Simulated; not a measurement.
# Rh8Mn4Sn4, PBE: a self-consistent calculation at fixed positions

Program: an electronic-structure code (development build), plane waves with its own PAW datasets. The cell is strained, with displaced atoms. It was generated, and needn't be a real material.

## Input

Lengths are in Å, energies in eV and positions fractional. Keys for the starting density, mixing and convergence are left out.

```yaml
crystal:
  lattice:
    - [-6.193398, -0.057235, 0.007803]
    - [-0.007803, -0.018319, 6.147594]
    - [3.157835, 6.243912, -3.096018]
  atoms:
    - { symbol: Rh, position: [0.86433, 0.385249, 0.253473] }
    - { symbol: Rh, position: [0.376805, 0.889051, 0.253417] }
    - { symbol: Rh, position: [0.624469, 0.641114, 0.715618] }
    - { symbol: Rh, position: [0.122545, 0.141774, 0.75514] }
    - { symbol: Rh, position: [0.590989, 0.127513, 0.76286] }
    - { symbol: Rh, position: [0.114254, 0.58387, 0.720464] }
    - { symbol: Rh, position: [0.883619, 0.854707, 0.241777] }
    - { symbol: Rh, position: [0.378885, 0.399466, 0.247265] }
    - { symbol: Mn, position: [0.024995, 0.00051, 0.013029] }
    - { symbol: Mn, position: [0.520143, 0.489594, 0.992253] }
    - { symbol: Mn, position: [0.741317, 0.226494, 0.503379] }
    - { symbol: Mn, position: [0.286349, 0.733648, 0.505557] }
    - { symbol: Sn, position: [0.7624, 0.757157, 0.533834] }
    - { symbol: Sn, position: [0.240403, 0.242816, 0.474946] }
    - { symbol: Sn, position: [0.98717, 0.485481, 0.997457] }
    - { symbol: Sn, position: [0.50462, 0.984772, 0.007896] }
kpoints:
  mp_grid: { grid: [3, 4, 3], shift: [0.0, 0.0, 0.0] }
magnetization:
  spin_polarized: false
scf:
  occupations: { method: fermi_dirac }
  lower_state_search: "off"
hamiltonian:
  pseudopotentials: { kind: paw }
  xc: pbe
basis:
  ecutwfc: 420
```

## Result

- Free energy: -90912.7653 eV per cell, -5682.0478 eV per atom (its zero depends on the PAW datasets)
- Energy extrapolated to zero smearing: -90912.1530 eV per cell
- Valence electrons: 252
- k-points at the start of the run: 19
- Spin: not polarised

Electrons near each atom are the smooth valence density's integral over a sphere (radii in Å: Rh 1.40, Mn 1.40, Sn 1.40). The spheres may overlap, only waves up to 11 Å⁻¹ are summed, and the values aren't ionic charges.

| Atom | Electrons |
|---|---|
| Rh 1 | 16.43 |
| Rh 2 | 16.47 |
| Rh 3 | 16.73 |
| Rh 4 | 16.40 |
| Rh 5 | 16.52 |
| Rh 6 | 16.44 |
| Rh 7 | 16.42 |
| Rh 8 | 16.47 |
| Mn 9 | 14.52 |
| Mn 10 | 14.66 |
| Mn 11 | 14.57 |
| Mn 12 | 14.82 |
| Sn 13 | 12.85 |
| Sn 14 | 12.65 |
| Sn 15 | 12.60 |
| Sn 16 | 12.56 |

Long-wave Fourier components of the smooth valence density, as its integral over the cell times exp(-iG·r), in electrons:

| h k l | d, Å | Re | Im |
|---|---|---|---|
| 0 0 1 | 6.205 | -3.59 | -0.08 |
| 1 0 -1 | 5.582 | 4.19 | 2.38 |
| 0 1 -1 | 5.522 | 2.21 | -3.44 |
| 1 0 0 | 5.501 | -3.89 | 0.07 |
| 0 1 0 | 5.496 | -3.51 | -1.30 |
| 1 1 -1 | 4.368 | 0.65 | 5.79 |
| 1 -1 0 | 4.357 | 0.70 | 1.18 |
| 1 1 -2 | 3.601 | 16.3 | -4.00 |
| 1 -1 -1 | 3.581 | 13.7 | -8.54 |
| 1 -1 1 | 3.551 | 2.84 | -7.86 |
| 1 1 0 | 3.543 | -0.15 | -4.63 |
| 1 0 -2 | 3.470 | -7.59 | 4.93 |
| 0 1 -2 | 3.442 | -11.7 | -3.61 |
| 0 1 1 | 3.423 | 4.96 | -6.02 |

This state isn't known to be the ground state.
